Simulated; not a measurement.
# Ga5HfSi, PBE0: a self-consistent calculation at fixed positions

Program: an electronic-structure code (development build), plane waves with its own PAW datasets. The cell is a known structure type with other elements put in, at an estimated volume. It was generated, and needn't be a real material.

## Input

Lengths are in Å, energies in eV and positions fractional. Keys for the starting density, mixing and convergence are left out.

```yaml
crystal:
  lattice:
    - [4.219964, 0.0, 0.0]
    - [0.0, 4.219964, 0.0]
    - [0.0, 0.0, 6.702295]
  atoms:
    - { symbol: Ga, position: [0.0, 0.5, 0.3048] }
    - { symbol: Ga, position: [0.5, 0.0, 0.3048] }
    - { symbol: Ga, position: [0.0, 0.5, 0.6952] }
    - { symbol: Ga, position: [0.5, 0.0, 0.6952] }
    - { symbol: Hf, position: [0.0, 0.0, 0.0] }
    - { symbol: Si, position: [0.0, 0.0, 0.5] }
    - { symbol: Ga, position: [0.5, 0.5, 0.0] }
kpoints:
  mp_grid: { grid: [3, 3, 2], shift: [0, 0, 0] }
magnetization:
  spin_polarized: false
scf:
  occupations: { method: cold, width: 0.0264 }
hamiltonian:
  pseudopotentials: { kind: paw }
  xc: pbe0
basis:
  ecutwfc: 420
```

## Result

The hybrid ran on the mesh above. Its free energy and density were then corrected to a 4×4×3 mesh, by adding the change that a PBE run showed between the two meshes.

- Free energy: -35272.4668 eV per cell, -5038.9238 eV per atom (its zero depends on the PAW datasets)
- Valence electrons: 95
- k-points at the start of the run: 6
- Spin: not polarised

Electrons near each atom are the smooth valence density's integral over a sphere (radii in Å: Ga 1.40, Hf 1.40, Si 1.40). The spheres may overlap, only waves up to 11 Å⁻¹ are summed, and the values aren't ionic charges.

| Atom | Electrons |
|---|---|
| Ga 1 | 12.20 |
| Ga 2 | 12.20 |
| Ga 3 | 12.20 |
| Ga 4 | 12.20 |
| Hf 5 | 23.81 |
| Si 6 | 3.79 |
| Ga 7 | 11.98 |

Long-wave Fourier components of the smooth valence density, as its integral over the cell times exp(-iG·r), in electrons:

| h k l | d, Å | Re | Im |
|---|---|---|---|
| 0 0 1 | 6.702 | 16.4 | 0.00 |
| 0 1 0 | 4.220 | 12.2 | 0.00 |
| 1 0 0 | 4.220 | 12.2 | 0.00 |
| 0 1 1 | 3.571 | 7.66 | 0.00 |
| 0 1 -1 | 3.571 | 7.66 | 0.00 |
| 1 0 1 | 3.571 | 7.66 | 0.00 |
| 1 0 -1 | 3.571 | 7.66 | 0.00 |
| 0 0 2 | 3.351 | -0.12 | 0.00 |
| 1 1 0 | 2.984 | -8.92 | 0.00 |
| 1 -1 0 | 2.984 | -8.92 | 0.00 |
| 1 1 1 | 2.726 | 35.5 | 0.00 |
| 1 1 -1 | 2.726 | 35.5 | 0.00 |
| 1 -1 1 | 2.726 | 35.5 | 0.00 |
| 1 -1 -1 | 2.726 | 35.5 | 0.00 |

This state isn't known to be the ground state.
